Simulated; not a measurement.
# ClLuO4Bi2, PBE: a self-consistent calculation at fixed positions

Program: an electronic-structure code (development build), plane waves with its own PAW datasets. The cell is strained, with displaced atoms. It was generated, and needn't be a real material.

## Input

Lengths are in Å, energies in eV and positions fractional. Keys for the starting density, mixing and convergence are left out.

```yaml
crystal:
  lattice:
    - [3.835624, -0.028013, -0.067735]
    - [-0.028013, 3.895442, -0.085964]
    - [-0.156901, -0.199125, 8.781195]
  atoms:
    - { symbol: Cl, position: [0.021741, 0.994736, 0.494369] }
    - { symbol: Lu, position: [0.016511, 0.99789, 0.99686] }
    - { symbol: O, position: [0.498006, 0.992157, 0.85953] }
    - { symbol: O, position: [0.010279, 0.491896, 0.836442] }
    - { symbol: O, position: [0.491282, 0.997683, 0.15177] }
    - { symbol: O, position: [0.994182, 0.495106, 0.15328] }
    - { symbol: Bi, position: [0.509602, 0.485277, 0.71842] }
    - { symbol: Bi, position: [0.485565, 0.488524, 0.287263] }
kpoints:
  mp_grid: { grid: [5, 5, 2], shift: [0.5, 0.0, 0.0] }
magnetization:
  spin_polarized: false
scf:
  occupations: { method: fermi_dirac }
  lower_state_search: "off"
hamiltonian:
  pseudopotentials: { kind: paw }
  xc: pbe
basis:
  ecutwfc: 420
```

## Result

- Free energy: -42880.4491 eV per cell, -5360.0561 eV per atom (its zero depends on the PAW datasets)
- Energy extrapolated to zero smearing: -42880.4490 eV per cell
- Valence electrons: 86
- k-points at the start of the run: 26
- Spin: not polarised

Electrons near each atom are the smooth valence density's integral over a sphere (radii in Å: Cl 1.28, Lu 1.40, O 0.95, Bi 1.40). The spheres may overlap, only waves up to 11 Å⁻¹ are summed, and the values aren't ionic charges.

| Atom | Electrons |
|---|---|
| Cl 1 | 6.20 |
| Lu 2 | 22.97 |
| O 3 | 5.70 |
| O 4 | 5.72 |
| O 5 | 5.69 |
| O 6 | 5.68 |
| Bi 7 | 12.74 |
| Bi 8 | 12.71 |

Long-wave Fourier components of the smooth valence density, as its integral over the cell times exp(-iG·r), in electrons:

| h k l | d, Å | Re | Im |
|---|---|---|---|
| 0 0 1 | 8.770 | 24.7 | 0.26 |
| 0 0 2 | 4.385 | -0.85 | 1.74 |
| 0 1 0 | 3.892 | 4.79 | -1.28 |
| 1 0 0 | 3.833 | 4.62 | -3.42 |
| 0 1 -1 | 3.619 | 19.1 | 0.65 |
| 1 0 -1 | 3.560 | 18.8 | -2.04 |
| 0 1 1 | 3.499 | 19.2 | 0.17 |
| 1 0 1 | 3.467 | 16.6 | -1.00 |
| 0 1 -2 | 2.978 | 36.1 | 0.76 |
| 1 0 -2 | 2.939 | 32.0 | -1.87 |
| 0 0 3 | 2.924 | 5.84 | 0.17 |
| 0 1 2 | 2.848 | 34.4 | 2.31 |
| 1 0 2 | 2.836 | 32.6 | -1.81 |
| 1 -1 0 | 2.753 | 16.4 | -2.94 |

This state isn't known to be the ground state.
